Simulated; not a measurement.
# La3Mg3Tl3, r2SCAN: a self-consistent calculation at fixed positions

Program: an electronic-structure code (development build), plane waves with its own PAW datasets. The cell is strained, with displaced atoms. It was generated, and needn't be a real material.

## Input

Lengths are in Å, energies in eV and positions fractional. Keys for the starting density, mixing and convergence are left out.

```yaml
crystal:
  lattice:
    - [7.445018, 0.031405, 0.063173]
    - [-3.695312, 6.482603, -0.13816]
    - [0.038636, -0.075264, 4.785685]
  atoms:
    - { symbol: La, position: [0.4153, 0.980961, 0.996934] }
    - { symbol: La, position: [0.568334, 0.532603, 0.97509] }
    - { symbol: La, position: [0.982895, 0.402573, 0.986204] }
    - { symbol: Mg, position: [0.757915, 0.996928, 0.483208] }
    - { symbol: Mg, position: [0.228684, 0.228572, 0.506282] }
    - { symbol: Mg, position: [0.009774, 0.7583, 0.507488] }
    - { symbol: Tl, position: [0.982066, 0.000102, 0.984245] }
    - { symbol: Tl, position: [0.664089, 0.340524, 0.516544] }
    - { symbol: Tl, position: [0.328611, 0.650698, 0.483093] }
kpoints:
  mp_grid: { grid: [3, 3, 4], shift: [0.0, 0.5, 0.0] }
magnetization:
  spin_polarized: false
scf:
  occupations: { method: fermi_dirac, width: 0.0491 }
  lower_state_search: "off"
hamiltonian:
  pseudopotentials: { kind: paw }
  xc: r2scan
basis:
  ecutwfc: 500
```

## Result

- Free energy: -58952.1453 eV per cell, -6550.2384 eV per atom (its zero depends on the PAW datasets)
- Energy extrapolated to zero smearing: -58952.1342 eV per cell
- Valence electrons: 102
- k-points at the start of the run: 19
- Spin: not polarised

Electrons near each atom are the smooth valence density's integral over a sphere (radii in Å: La 1.40, Mg 1.40, Tl 1.40). The spheres may overlap, only waves up to 11 Å⁻¹ are summed, and the values aren't ionic charges.

| Atom | Electrons |
|---|---|
| La 1 | 8.20 |
| La 2 | 8.27 |
| La 3 | 8.25 |
| Mg 4 | 8.97 |
| Mg 5 | 9.00 |
| Mg 6 | 8.97 |
| Tl 7 | 11.55 |
| Tl 8 | 11.64 |
| Tl 9 | 11.56 |

Long-wave Fourier components of the smooth valence density, as its integral over the cell times exp(-iG·r), in electrons:

| h k l | d, Å | Re | Im |
|---|---|---|---|
| 0 1 0 | 6.496 | 2.38 | -2.28 |
| 1 0 0 | 6.484 | 4.05 | 0.65 |
| 1 -1 0 | 6.434 | 3.77 | 0.11 |
| 0 0 1 | 4.783 | -14.2 | 2.68 |
| 0 1 -1 | 3.912 | 3.21 | -0.37 |
| 1 -1 1 | 3.896 | 6.20 | 1.69 |
| 1 0 -1 | 3.852 | 4.57 | 0.93 |
| 1 0 1 | 3.846 | 2.76 | 2.51 |
| 0 1 1 | 3.794 | 6.18 | -2.38 |
| 1 -1 -1 | 3.784 | 0.54 | -1.20 |
| 1 1 0 | 3.757 | 15.3 | 5.04 |
| 1 -2 0 | 3.729 | 11.1 | 9.11 |
| 2 -1 0 | 3.722 | 12.1 | -2.47 |
| 0 2 0 | 3.248 | 4.83 | 2.28 |

This state isn't known to be the ground state.
